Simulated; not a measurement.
# Eu4S8Si2, PBE: a self-consistent calculation at fixed positions

Program: an electronic-structure code (development build), plane waves with its own PAW datasets. The cell is strained, with displaced atoms. It was generated, and needn't be a real material.

## Input

Lengths are in Å, energies in eV and positions fractional. Keys for the starting density, mixing and convergence are left out.

```yaml
crystal:
  lattice:
    - [6.569431, -0.029439, 0.00061]
    - [-0.029792, 6.668795, -0.065539]
    - [-2.619593, -0.065741, 7.994166]
  atoms:
    - { symbol: Eu, position: [0.778154, 0.242585, 0.44816] }
    - { symbol: Eu, position: [0.208734, 0.745618, 0.541912] }
    - { symbol: S, position: [0.002419, 0.999404, 0.238227] }
    - { symbol: S, position: [0.993969, 0.501508, 0.756884] }
    - { symbol: S, position: [0.997823, 0.999342, 0.760108] }
    - { symbol: S, position: [0.995557, 0.502221, 0.228288] }
    - { symbol: S, position: [0.41488, 0.254355, 0.130665] }
    - { symbol: S, position: [0.57638, 0.752968, 0.858373] }
    - { symbol: Eu, position: [0.715152, 0.244881, 0.914512] }
    - { symbol: Eu, position: [0.282459, 0.745373, 0.073139] }
    - { symbol: S, position: [0.379751, 0.248388, 0.561278] }
    - { symbol: S, position: [0.608517, 0.744678, 0.445025] }
    - { symbol: Si, position: [0.22457, 0.250555, 0.298432] }
    - { symbol: Si, position: [0.78486, 0.749342, 0.7034] }
kpoints:
  mp_grid: { grid: [3, 3, 3], shift: [0.0, 0.0, 0.0] }
magnetization:
  spin_polarized: false
scf:
  occupations: { method: fermi_dirac }
  lower_state_search: "off"
hamiltonian:
  pseudopotentials: { kind: paw }
  xc: pbe
basis:
  ecutwfc: 420
```

## Result

- Free energy: -43547.0733 eV per cell, -3110.5052 eV per atom (its zero depends on the PAW datasets)
- Energy extrapolated to zero smearing: -43545.2641 eV per cell
- Valence electrons: 124
- k-points at the start of the run: 14
- Spin: not polarised

Electrons near each atom are the smooth valence density's integral over a sphere (radii in Å: Eu 1.40, S 1.32, Si 1.40). The spheres may overlap, only waves up to 11 Å⁻¹ are summed, and the values aren't ionic charges.

| Atom | Electrons |
|---|---|
| Eu 1 | 14.70 |
| Eu 2 | 14.71 |
| S 3 | 5.42 |
| S 4 | 5.45 |
| S 5 | 5.45 |
| S 6 | 5.38 |
| S 7 | 5.40 |
| S 8 | 5.40 |
| Eu 9 | 14.69 |
| Eu 10 | 14.68 |
| S 11 | 5.40 |
| S 12 | 5.42 |
| Si 13 | 3.96 |
| Si 14 | 4.14 |

Long-wave Fourier components of the smooth valence density, as its integral over the cell times exp(-iG·r), in electrons:

| h k l | d, Å | Re | Im |
|---|---|---|---|
| 0 0 1 | 7.993 | -5.70 | 0.63 |
| 0 1 0 | 6.668 | 0.14 | 0.19 |
| 1 0 0 | 6.242 | 5.09 | -0.01 |
| 1 0 -1 | 5.890 | 3.39 | -0.22 |
| 0 1 -1 | 5.170 | 3.12 | -0.33 |
| 0 1 1 | 5.072 | -3.70 | 0.27 |
| 1 -1 0 | 4.590 | -35.7 | 0.22 |
| 1 1 0 | 4.524 | 35.8 | 2.53 |
| 1 1 -1 | 4.415 | 2.99 | -0.26 |
| 1 -1 -1 | 4.413 | -3.45 | 0.83 |
| 1 0 1 | 4.311 | -17.0 | -0.79 |
| 0 0 2 | 3.997 | 19.1 | 1.17 |
| 1 0 -2 | 3.975 | 19.8 | -1.22 |
| 1 -1 1 | 3.655 | -0.12 | 0.30 |

This state isn't known to be the ground state.
